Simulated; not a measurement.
# Ti2GaCuS4, a composed functional: a self-consistent calculation at fixed positions

Program: an electronic-structure code (development build), plane waves with its own PAW datasets. The cell is a known structure type with other elements put in, at an estimated volume. It was generated, and needn't be a real material.

## Input

Lengths are in Å, energies in eV and positions fractional. Keys for the starting density, mixing and convergence are left out.

```yaml
crystal:
  lattice:
    - [0.0, 5.35807234, 0.0]
    - [5.35807234, 0.0, 0.0]
    - [2.67903617, 2.67903617, -5.28917976]
  atoms:
    - { symbol: Ti, position: [0.75, 0.25, 0.5] }
    - { symbol: Ti, position: [0.25, 0.75, 0.5] }
    - { symbol: Ga, position: [0.0, 0.0, 0.0] }
    - { symbol: Cu, position: [0.5, 0.5, 0.0] }
    - { symbol: S, position: [0.62745, 0.62745, 0.25288] }
    - { symbol: S, position: [0.37255, 0.88033, 0.74712] }
    - { symbol: S, position: [0.11967, 0.11967, 0.25288] }
    - { symbol: S, position: [0.88033, 0.37255, 0.74712] }
kpoints:
  mp_grid: { grid: [4, 4, 4], shift: [0.0, 0.0, 0.5] }
magnetization:
  spin_polarized: false
scf:
  occupations: { method: cold, width: 0.0348 }
  lower_state_search: "off"
hamiltonian:
  pseudopotentials: { kind: paw }
  xc: { exchange: r2scan, correlation: pbesol }
basis:
  ecutwfc: 500
```

## Result

- Free energy: -19088.1738 eV per cell, -2386.0217 eV per atom (its zero depends on the PAW datasets)
- Energy extrapolated to zero smearing: -19088.1737 eV per cell
- Valence electrons: 80
- k-points at the start of the run: 11
- Spin: not polarised

Electrons near each atom are the smooth valence density's integral over a sphere (radii in Å: Ti 1.40, Ga 1.40, Cu 1.40, S 1.32). The spheres may overlap, only waves up to 11 Å⁻¹ are summed, and the values aren't ionic charges.

| Atom | Electrons |
|---|---|
| Ti 1 | 11.23 |
| Ti 2 | 11.23 |
| Ga 3 | 12.33 |
| Cu 4 | 18.62 |
| S 5 | 5.64 |
| S 6 | 5.64 |
| S 7 | 5.64 |
| S 8 | 5.64 |

Long-wave Fourier components of the smooth valence density, as its integral over the cell times exp(-iG·r), in electrons:

| h k l | d, Å | Re | Im |
|---|---|---|---|
| 0 0 1 | 5.289 | 8.29 | 0.00 |
| 0 1 0 | 4.780 | -5.69 | 0.00 |
| 1 0 0 | 4.780 | -5.69 | 0.00 |
| 0 1 1 | 4.780 | -5.69 | 0.00 |
| 1 0 1 | 4.780 | -5.69 | 0.00 |
| 1 1 1 | 3.789 | 8.94 | 0.00 |
| 1 -1 0 | 3.789 | 8.94 | 0.00 |
| 1 1 0 | 3.080 | 38.7 | -11.1 |
| 1 1 2 | 3.080 | 38.7 | 11.1 |
| 1 -1 1 | 3.080 | 38.7 | -11.1 |
| 1 -1 -1 | 3.080 | 38.7 | 11.1 |
| 0 1 2 | 2.946 | -5.75 | 0.00 |
| 0 1 -1 | 2.946 | -5.75 | 0.00 |
| 1 0 2 | 2.946 | -5.75 | 0.00 |

This state isn't known to be the ground state.
